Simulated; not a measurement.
# LiAu, r2SCAN: a self-consistent calculation at fixed positions

Program: an electronic-structure code (development build), plane waves with its own PAW datasets. The cell is a known structure type with other elements put in, then strained and with its atoms displaced. It was generated, and needn't be a real material.

## Input

Lengths are in Å, energies in eV and positions fractional. Keys for the starting density, mixing and convergence are left out.

```yaml
crystal:
  lattice:
    - [3.128179, 0.041674, -0.004909]
    - [0.041674, 3.167145, 0.029827]
    - [-0.004909, 0.029827, 3.087829]
  atoms:
    - { symbol: Li, position: [0.984538, 0.994986, 0.045504] }
    - { symbol: Au, position: [0.505131, 0.535227, 0.496476] }
kpoints:
  mp_grid: { grid: [6, 6, 6], shift: [0.5, 0.0, 0.0] }
magnetization:
  spin_polarized: false
scf:
  occupations: { method: fermi_dirac }
  lower_state_search: "off"
hamiltonian:
  pseudopotentials: { kind: paw }
  xc: r2scan
basis:
  ecutwfc: 500
```

## Result

- Free energy: -13369.6367 eV per cell, -6684.8184 eV per atom (its zero depends on the PAW datasets)
- Energy extrapolated to zero smearing: -13369.6295 eV per cell
- Valence electrons: 22
- k-points at the start of the run: 108
- Spin: not polarised

Electrons near each atom are the smooth valence density's integral over a sphere (radii in Å: Li 1.40, Au 1.40). The spheres may overlap, only waves up to 11 Å⁻¹ are summed, and the values aren't ionic charges.

| Atom | Electrons |
|---|---|
| Li 1 | 3.02 |
| Au 2 | 17.86 |

Long-wave Fourier components of the smooth valence density, as the integral over the cell of the density times exp(-iG·r), in electrons:

| h k l | d, Å | Re | Im |
|---|---|---|---|
| 0 1 0 | 3.166 | -10.1 | 2.78 |
| 1 0 0 | 3.127 | -10.3 | 0.59 |
| 0 0 1 | 3.087 | -10.2 | -0.83 |
| 1 1 0 | 2.255 | 9.78 | -1.93 |
| 0 1 1 | 2.232 | 9.72 | -2.05 |
| 1 0 -1 | 2.201 | 9.64 | 0.14 |
| 1 -1 0 | 2.196 | 9.58 | 1.64 |
| 1 0 1 | 2.193 | 9.70 | -0.38 |
| 0 1 -1 | 2.189 | 9.37 | -1.48 |
| 1 1 1 | 1.831 | -4.44 | 1.15 |
| 1 1 -1 | 1.811 | -4.36 | 2.16 |
| 1 -1 -1 | 1.803 | -4.42 | -0.48 |
| 1 -1 1 | 1.776 | -4.16 | -1.48 |
| 0 2 0 | 1.583 | 5.20 | -1.78 |

This state isn't known to be the ground state.
